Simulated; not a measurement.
# K2B2Al2O7, a composed functional: a self-consistent calculation at fixed positions

Program: an electronic-structure code (development build), plane waves with its own PAW datasets. The cell is a known structure type with other elements put in, at an estimated volume. It was generated, and needn't be a real material.

## Input

Lengths are in Å, energies in eV and positions fractional. Keys for the starting density, mixing and convergence are left out.

```yaml
crystal:
  lattice:
    - [5.212587, 0.0, 0.0]
    - [-2.606293, 4.514234, 0.0]
    - [0.0, 0.0, 7.44523]
  atoms:
    - { symbol: K, position: [0.33333, 0.66667, 0.58969] }
    - { symbol: K, position: [0.66667, 0.33333, 0.41031] }
    - { symbol: B, position: [0.33333, 0.66667, 0.15516] }
    - { symbol: B, position: [0.66667, 0.33333, 0.84484] }
    - { symbol: Al, position: [0.0, 0.0, 0.21158] }
    - { symbol: Al, position: [0.0, 0.0, 0.78842] }
    - { symbol: O, position: [0.16874, 0.83126, 0.2895] }
    - { symbol: O, position: [0.16874, 0.33748, 0.2895] }
    - { symbol: O, position: [0.66252, 0.83126, 0.2895] }
    - { symbol: O, position: [0.83126, 0.16874, 0.7105] }
    - { symbol: O, position: [0.33748, 0.16874, 0.7105] }
    - { symbol: O, position: [0.83126, 0.66252, 0.7105] }
    - { symbol: O, position: [0.0, 0.0, 0.0] }
kpoints:
  mp_grid: { grid: [4, 4, 3], shift: [0.0, 0.0, 0.5] }
magnetization:
  spin_polarized: false
scf:
  occupations: { method: fermi_dirac }
  lower_state_search: "off"
hamiltonian:
  pseudopotentials: { kind: paw }
  xc:
    exchange: { pbe: { weight: 1.0, kappa: 0.707, mu: 0.1739 } }
    correlation: pbesol
basis:
  ecutwfc: 420
```

## Result

- Free energy: -8383.1859 eV per cell, -644.8605 eV per atom (its zero depends on the PAW datasets)
- Energy extrapolated to zero smearing: -8383.0903 eV per cell
- Valence electrons: 72
- k-points at the start of the run: 9
- Spin: not polarised

Electrons near each atom are the smooth valence density's integral over a sphere (radii in Å: K 1.40, B 1.15, Al 1.40, O 0.95). The spheres may overlap, only waves up to 11 Å⁻¹ are summed, and the values aren't ionic charges.

| Atom | Electrons |
|---|---|
| K 1 | 7.92 |
| K 2 | 7.92 |
| B 3 | 2.30 |
| B 4 | 2.30 |
| Al 5 | 6.73 |
| Al 6 | 6.73 |
| O 7 | 5.71 |
| O 8 | 5.71 |
| O 9 | 5.71 |
| O 10 | 5.71 |
| O 11 | 5.71 |
| O 12 | 5.71 |
| O 13 | 5.98 |

Long-wave Fourier components of the smooth valence density, as its integral over the cell times exp(-iG·r), in electrons:

| h k l | d, Å | Re | Im |
|---|---|---|---|
| 0 0 1 | 7.445 | -12.4 | 0.00 |
| 0 1 0 | 4.514 | 4.57 | 0.00 |
| 1 -1 0 | 4.514 | 4.57 | 0.00 |
| 1 0 0 | 4.514 | 4.57 | 0.00 |
| 0 1 1 | 3.860 | 14.5 | 0.00 |
| 0 1 -1 | 3.860 | 3.70 | 0.00 |
| 1 -1 1 | 3.860 | 14.5 | 0.00 |
| 1 -1 -1 | 3.860 | 3.70 | 0.00 |
| 1 0 1 | 3.860 | 3.70 | 0.00 |
| 1 0 -1 | 3.860 | 14.5 | 0.00 |
| 0 0 2 | 3.723 | -19.3 | 0.00 |
| 0 1 2 | 2.872 | 4.01 | 0.00 |
| 0 1 -2 | 2.872 | -6.95 | 0.00 |
| 1 0 2 | 2.872 | -6.95 | 0.00 |

This state isn't known to be the ground state.
